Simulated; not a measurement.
# GeAg2S4Ba, a composed functional: a self-consistent calculation at fixed positions

Program: an electronic-structure code (development build), plane waves with its own PAW datasets. The cell matches entry 7209358 of the Crystallography Open Database, at 1.032 times its volume per atom.

## Input

Lengths are in Å, energies in eV and positions fractional. Keys for the starting density, mixing and convergence are left out.

```yaml
crystal:
  lattice:
    - [-3.450492, 3.450492, 4.051347]
    - [3.450492, -3.450492, 4.051347]
    - [3.450492, 3.450492, -4.051347]
  atoms:
    - { symbol: Ge, position: [0.5, 0.5, 0.0] }
    - { symbol: Ag, position: [0.75, 0.25, 0.5] }
    - { symbol: Ag, position: [0.25, 0.75, 0.5] }
    - { symbol: S, position: [0.5323, 0.5323, 0.3766] }
    - { symbol: S, position: [0.4677, 0.8443, 0.0] }
    - { symbol: S, position: [0.1557, 0.1557, 0.6234] }
    - { symbol: S, position: [0.8443, 0.4677, 0.0] }
    - { symbol: Ba, position: [0.0, 0.0, 0.0] }
kpoints:
  mp_grid: { grid: [2, 2, 2], shift: [0, 0, 0] }
magnetization:
  spin_polarized: false
scf:
  occupations: { method: methfessel_paxton, width: 0.2689 }
hamiltonian:
  pseudopotentials: { kind: paw }
  xc: { preset: r2scan0, exx: 0.257 }
basis:
  ecutwfc: 500
```

## Result

The hybrid ran on the mesh above. Its free energy and density were then corrected to a 4×4×4 mesh, by adding the change that an r2SCAN run showed between the two meshes.

- Free energy: -29103.5239 eV per cell, -3637.9405 eV per atom (its zero depends on the PAW datasets)
- Valence electrons: 86
- k-points at the start of the run: 4
- Spin: not polarised

Electrons near each atom are the smooth valence density's integral over a sphere (radii in Å: Ge 1.40, Ag 1.40, S 1.32, Ba 1.40). The spheres may overlap, only waves up to 11 Å⁻¹ are summed, and the values aren't ionic charges.

| Atom | Electrons |
|---|---|
| Ge 1 | 13.30 |
| Ag 2 | 17.97 |
| Ag 3 | 17.97 |
| S 4 | 5.40 |
| S 5 | 5.40 |
| S 6 | 5.40 |
| S 7 | 5.40 |
| Ba 8 | 7.27 |

Long-wave Fourier components of the smooth valence density, as its integral over the cell times exp(-iG·r), in electrons:

| h k l | d, Å | Re | Im |
|---|---|---|---|
| 0 1 0 | 5.254 | -9.30 | 0.00 |
| 0 1 -1 | 5.254 | -9.30 | 0.00 |
| 1 0 0 | 5.254 | -9.30 | 0.00 |
| 1 0 -1 | 5.254 | -9.30 | 0.00 |
| 0 0 1 | 4.880 | -11.7 | 0.00 |
| 1 -1 0 | 4.880 | -11.7 | 0.00 |
| 1 1 -1 | 4.051 | -19.7 | 0.00 |
| 1 -1 1 | 3.450 | 32.9 | 0.00 |
| 1 -1 -1 | 3.450 | 32.9 | 0.00 |
| 0 2 -1 | 3.117 | 38.8 | 8.97 |
| 1 1 0 | 3.117 | 38.8 | -8.97 |
| 1 1 -2 | 3.117 | 38.8 | -8.97 |
| 2 0 -1 | 3.117 | 38.8 | 8.97 |
| 0 1 -2 | 2.884 | -4.68 | 5.43 |

This state isn't known to be the ground state.
